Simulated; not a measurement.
# Cr2F6, r2SCAN: a self-consistent calculation at fixed positions

Program: an electronic-structure code (development build), plane waves with its own PAW datasets. The cell matches entry 2102659 of the Crystallography Open Database, at 0.994 times its volume per atom.

## Input

Lengths are in Å, energies in eV and positions fractional. Keys for the starting density, mixing and convergence are left out.

```yaml
crystal:
  lattice:
    - [2.30821043, 1.3326504, 4.37811117]
    - [-2.30821043, 1.3326504, 4.37811117]
    - [0.0, -2.66529081, 4.37811117]
  atoms:
    - { symbol: Cr, position: [0.0, 0.0, 0.0] }
    - { symbol: Cr, position: [0.5, 0.5, 0.5] }
    - { symbol: F, position: [0.909, 0.591, 0.25] }
    - { symbol: F, position: [0.25, 0.909, 0.591] }
    - { symbol: F, position: [0.591, 0.25, 0.909] }
    - { symbol: F, position: [0.091, 0.409, 0.75] }
    - { symbol: F, position: [0.75, 0.091, 0.409] }
    - { symbol: F, position: [0.409, 0.75, 0.091] }
kpoints:
  mp_grid: { grid: [5, 5, 5], shift: [0.0, 0.0, 0.0] }
magnetization:
  spin_polarized: true
scf:
  occupations: { method: fermi_dirac }
hamiltonian:
  pseudopotentials: { kind: paw }
  xc: r2scan
basis:
  ecutwfc: 500
```

## Result

- Free energy: -11631.0806 eV per cell, -1453.8851 eV per atom (its zero depends on the PAW datasets)
- Energy extrapolated to zero smearing: -11631.0806 eV per cell
- Valence electrons: 70
- k-points at the start of the run: 63 (the crystal's symmetry wasn't imposed)
- Spin: collinear
- Total spin moment of the cell: about 0.0 μB

Electrons near each atom are the smooth valence density's integral over a sphere (radii in Å: Cr 1.40, F 0.96). The spheres may overlap, only waves up to 11 Å⁻¹ are summed, and the values aren't ionic charges. The spin moments are the program's own, from other spheres that don't overlap.

| Atom | Electrons | Spin moment, μB |
|---|---|---|
| Cr 1 | 14.62 | -2.33 |
| Cr 2 | 14.62 | 2.33 |
| F 3 | 6.82 | 0.00 |
| F 4 | 6.82 | 0.00 |
| F 5 | 6.82 | 0.00 |
| F 6 | 6.82 | 0.00 |
| F 7 | 6.82 | 0.00 |
| F 8 | 6.82 | 0.00 |

Long-wave Fourier components of the smooth valence density, as its integral over the cell times exp(-iG·r), in electrons:

| h k l | d, Å | Re | Im |
|---|---|---|---|
| 1 1 0 | 3.415 | 20.7 | 0.00 |
| 0 1 1 | 3.415 | 20.7 | 0.00 |
| 1 0 1 | 3.415 | 20.7 | 0.00 |
| 1 2 1 | 2.537 | 15.6 | 0.00 |
| 2 1 1 | 2.537 | 15.6 | 0.00 |
| 1 1 2 | 2.537 | 15.6 | 0.00 |
| 0 1 -1 | 2.308 | 1.51 | 0.00 |
| 1 0 -1 | 2.308 | 1.51 | 0.00 |
| 1 -1 0 | 2.308 | 1.51 | 0.00 |
| 2 2 2 | 2.189 | -11.8 | 0.00 |
| 1 2 0 | 2.042 | 21.2 | 0.00 |
| 2 1 0 | 2.042 | -21.3 | 0.00 |
| 0 1 2 | 2.042 | 21.2 | 0.00 |
| 1 0 2 | 2.042 | -21.2 | 0.00 |

This state isn't known to be the ground state.
